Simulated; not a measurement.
# Tb2, r2SCAN: a self-consistent calculation at fixed positions

Program: an electronic-structure code (development build), plane waves with its own PAW datasets. The system is an isolated atom, molecule or cluster in a periodic box.

## Input

Lengths are in Å, energies in eV and positions fractional. Keys for the starting density, mixing and convergence are left out.

```yaml
crystal:
  lattice:
    - [9.170133, 0.0, 0.0]
    - [0.0, 12.590483, 0.0]
    - [0.0, 0.0, 12.091295]
  atoms:
    - { symbol: Tb, position: [0.318096, 0.125335, 0.851555] }
    - { symbol: Tb, position: [0.351342, 0.851472, 0.135407] }
kpoints:
  mp_grid: { grid: [1, 1, 1], shift: [0.0, 0.0, 0.0] }
magnetization:
  spin_polarized: false
scf:
  occupations: { method: fermi_dirac, width: 0.0109 }
  lower_state_search: standard
hamiltonian:
  pseudopotentials: { kind: paw }
  xc: r2scan
basis:
  ecutwfc: 500
```

## Result

- Free energy: -19896.6666 eV per cell, -9948.3333 eV per atom (its zero depends on the PAW datasets)
- Energy extrapolated to zero smearing: -19896.6396 eV per cell
- Valence electrons: 38
- k-points at the start of the run: 1
- Spin: not polarised

Electrons near each atom are the smooth valence density's integral over a sphere (radii in Å: Tb 1.40). The spheres may overlap, only waves up to 11 Å⁻¹ are summed, and the values aren't ionic charges.

| Atom | Electrons |
|---|---|
| Tb 1 | 16.72 |
| Tb 2 | 16.72 |

Long-wave Fourier components of the smooth valence density, as its integral over the cell times exp(-iG·r), in electrons:

| h k l | d, Å | Re | Im |
|---|---|---|---|
| 0 1 0 | 12.591 | 23.7 | 1.73 |
| 0 0 1 | 12.091 | 22.8 | 0.93 |
| 1 0 0 | 9.170 | -17.7 | -30.1 |
| 0 1 1 | 8.721 | 34.7 | 3.97 |
| 0 1 -1 | 8.721 | -6.26 | -0.20 |
| 1 1 0 | 7.412 | -11.0 | -22.1 |
| 1 -1 0 | 7.412 | -11.0 | -15.9 |
| 1 0 1 | 7.306 | -8.69 | -16.2 |
| 1 0 -1 | 7.306 | -13.0 | -20.1 |
| 1 1 1 | 6.319 | -13.2 | -29.7 |
| 1 1 -1 | 6.319 | 1.17 | 2.14 |
| 1 -1 1 | 6.319 | 4.89 | 7.72 |
| 1 -1 -1 | 6.319 | -19.7 | -26.1 |
| 0 2 0 | 6.295 | -4.78 | -0.70 |

This state isn't known to be the ground state.
